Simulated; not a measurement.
# Y2O4Cu2, r2SCAN +U: a self-consistent calculation at fixed positions

Program: an electronic-structure code (development build), plane waves with its own PAW datasets. The cell is strained, with displaced atoms. It was generated, and needn't be a real material.

## Input

Lengths are in Å, energies in eV and positions fractional. Keys for the starting density, mixing and convergence are left out.

```yaml
crystal:
  lattice:
    - [1.674073, 3.024125, 0.069964]
    - [-1.717115, 3.048976, -0.02132]
    - [0.29415, 0.090499, 11.246678]
  atoms:
    - { symbol: "Y", position: [0.028091, 0.989477, 0.006443] }
    - { symbol: "Y", position: [0.993, 0.01073, 0.504875] }
    - { symbol: O, position: [0.303028, 0.337949, 0.084212] }
    - { symbol: O, position: [0.704937, 0.654323, 0.59032] }
    - { symbol: O, position: [0.330167, 0.343813, 0.401855] }
    - { symbol: O, position: [0.668537, 0.610799, 0.906723] }
    - { symbol: Cu, position: [0.32826, 0.35553, 0.241146] }
    - { symbol: Cu, position: [0.675037, 0.652759, 0.728915] }
kpoints:
  mp_grid: { grid: [6, 6, 2], shift: [0.5, 0.5, 0.5] }
magnetization:
  spin_polarized: false
scf:
  occupations: { method: gaussian, width: 0.0158 }
hamiltonian:
  pseudopotentials: { kind: paw }
  xc: r2scan
  hubbard:
    projectors: all-electron-ortho-atomic
    sites: [{ species: Cu, l: d, u_eff: 2.54 }]
basis:
  ecutwfc: 500
```

## Result

- Free energy: -23264.0751 eV per cell, -2908.0094 eV per atom (its zero depends on the PAW datasets)
- Energy extrapolated to zero smearing: -23264.0751 eV per cell
- Valence electrons: 84
- k-points at the start of the run: 36
- Spin: not polarised

Electrons near each atom are the smooth valence density's integral over a sphere (radii in Å: Y 1.40, O 0.95, Cu 1.40). The spheres may overlap, only waves up to 11 Å⁻¹ are summed, and the values aren't ionic charges.

| Atom | Electrons |
|---|---|
| Y 1 | 9.25 |
| Y 2 | 9.14 |
| O 3 | 5.88 |
| O 4 | 6.06 |
| O 5 | 5.78 |
| O 6 | 5.75 |
| Cu 7 | 19.21 |
| Cu 8 | 19.69 |

Eigenvalues of the Hubbard occupation matrices (for one spin):

- Cu 7 3d: 0.86 0.99 0.99 1.00 1.00
- Cu 8 3d: 0.84 0.99 0.99 1.00 1.00

Long-wave Fourier components of the smooth valence density, as the integral over the cell of the density times exp(-iG·r), in electrons:

| h k l | d, Å | Re | Im |
|---|---|---|---|
| 0 0 1 | 11.233 | -1.16 | -0.19 |
| 0 0 2 | 5.617 | -8.00 | -7.08 |
| 0 0 3 | 3.744 | 4.54 | 0.90 |
| 1 1 0 | 3.036 | -10.9 | -0.67 |
| 0 1 0 | 2.977 | -17.8 | -0.57 |
| 1 1 1 | 2.943 | 35.7 | 0.70 |
| 1 0 0 | 2.939 | -10.2 | -0.49 |
| 1 1 -1 | 2.919 | -32.5 | 1.26 |
| 0 1 -1 | 2.906 | 30.4 | -2.48 |
| 1 0 1 | 2.882 | -33.9 | -3.96 |
| 0 1 1 | 2.851 | -30.3 | -2.51 |
| 0 0 4 | 2.808 | 24.4 | 7.72 |
| 1 0 -1 | 2.807 | 33.6 | -4.63 |
| 1 1 2 | 2.690 | 16.0 | 2.32 |

This state isn't known to be the ground state.
